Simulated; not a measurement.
# Ag8Se4, r2SCAN: a self-consistent calculation at fixed positions

Program: an electronic-structure code (development build), plane waves with its own PAW datasets. The cell matches entry 2230972 of the Crystallography Open Database, at 1.036 times its volume per atom.

## Input

Lengths are in Å, energies in eV and positions fractional. Keys for the starting density, mixing and convergence are left out.

```yaml
crystal:
  lattice:
    - [4.388052, 0.0, 0.0]
    - [0.0, 7.155038, 0.0]
    - [0.0, 0.0, 7.867505]
  atoms:
    - { symbol: Ag, position: [0.8537, 0.11503, 0.451] }
    - { symbol: Ag, position: [0.6463, 0.88497, 0.951] }
    - { symbol: Ag, position: [0.3537, 0.38497, 0.549] }
    - { symbol: Ag, position: [0.1463, 0.61503, 0.049] }
    - { symbol: Ag, position: [0.4745, 0.77441, 0.36152] }
    - { symbol: Ag, position: [0.0255, 0.22559, 0.86152] }
    - { symbol: Ag, position: [0.9745, 0.72559, 0.63848] }
    - { symbol: Ag, position: [0.5255, 0.27441, 0.13848] }
    - { symbol: Se, position: [0.1124, 0.99787, 0.15274] }
    - { symbol: Se, position: [0.3876, 0.00213, 0.65274] }
    - { symbol: Se, position: [0.6124, 0.50213, 0.84726] }
    - { symbol: Se, position: [0.8876, 0.49787, 0.34726] }
kpoints:
  mp_grid: { grid: [4, 3, 3], shift: [0.5, 0.5, 0.5] }
magnetization:
  spin_polarized: false
scf:
  occupations: { method: fermi_dirac }
  lower_state_search: "off"
hamiltonian:
  pseudopotentials: { kind: paw }
  xc: r2scan
basis:
  ecutwfc: 500
```

## Result

- Free energy: -82745.5942 eV per cell, -6895.4662 eV per atom (its zero depends on the PAW datasets)
- Energy extrapolated to zero smearing: -82745.5918 eV per cell
- Valence electrons: 216
- k-points at the start of the run: 8
- Spin: not polarised

Electrons near each atom are the smooth valence density's integral over a sphere (radii in Å: Ag 1.40, Se 1.40). The spheres may overlap, only waves up to 11 Å⁻¹ are summed, and the values aren't ionic charges.

| Atom | Electrons |
|---|---|
| Ag 1 | 17.98 |
| Ag 2 | 17.98 |
| Ag 3 | 17.98 |
| Ag 4 | 17.98 |
| Ag 5 | 17.96 |
| Ag 6 | 17.96 |
| Ag 7 | 17.96 |
| Ag 8 | 17.96 |
| Se 9 | 15.03 |
| Se 10 | 15.03 |
| Se 11 | 15.03 |
| Se 12 | 15.03 |

Long-wave Fourier components of the smooth valence density, as its integral over the cell times exp(-iG·r), in electrons:

| h k l | d, Å | Re | Im |
|---|---|---|---|
| 0 1 1 | 5.293 | 0.00 | -0.03 |
| 0 1 -1 | 5.293 | 0.00 | -0.03 |
| 0 0 2 | 3.934 | 21.1 | 0.00 |
| 1 0 1 | 3.832 | 0.00 | 2.29 |
| 1 0 -1 | 3.832 | 0.00 | -2.29 |
| 1 1 0 | 3.741 | 0.00 | 1.07 |
| 1 -1 0 | 3.741 | 0.00 | 1.07 |
| 0 2 0 | 3.578 | 1.45 | 0.00 |
| 0 1 2 | 3.447 | 0.00 | -12.1 |
| 0 1 -2 | 3.447 | 0.00 | 12.1 |
| 1 1 1 | 3.378 | 2.04 | -15.6 |
| 1 1 -1 | 3.378 | 2.04 | 15.6 |
| 1 -1 1 | 3.378 | 2.04 | 15.6 |
| 1 -1 -1 | 3.378 | 2.04 | -15.6 |

This state isn't known to be the ground state.
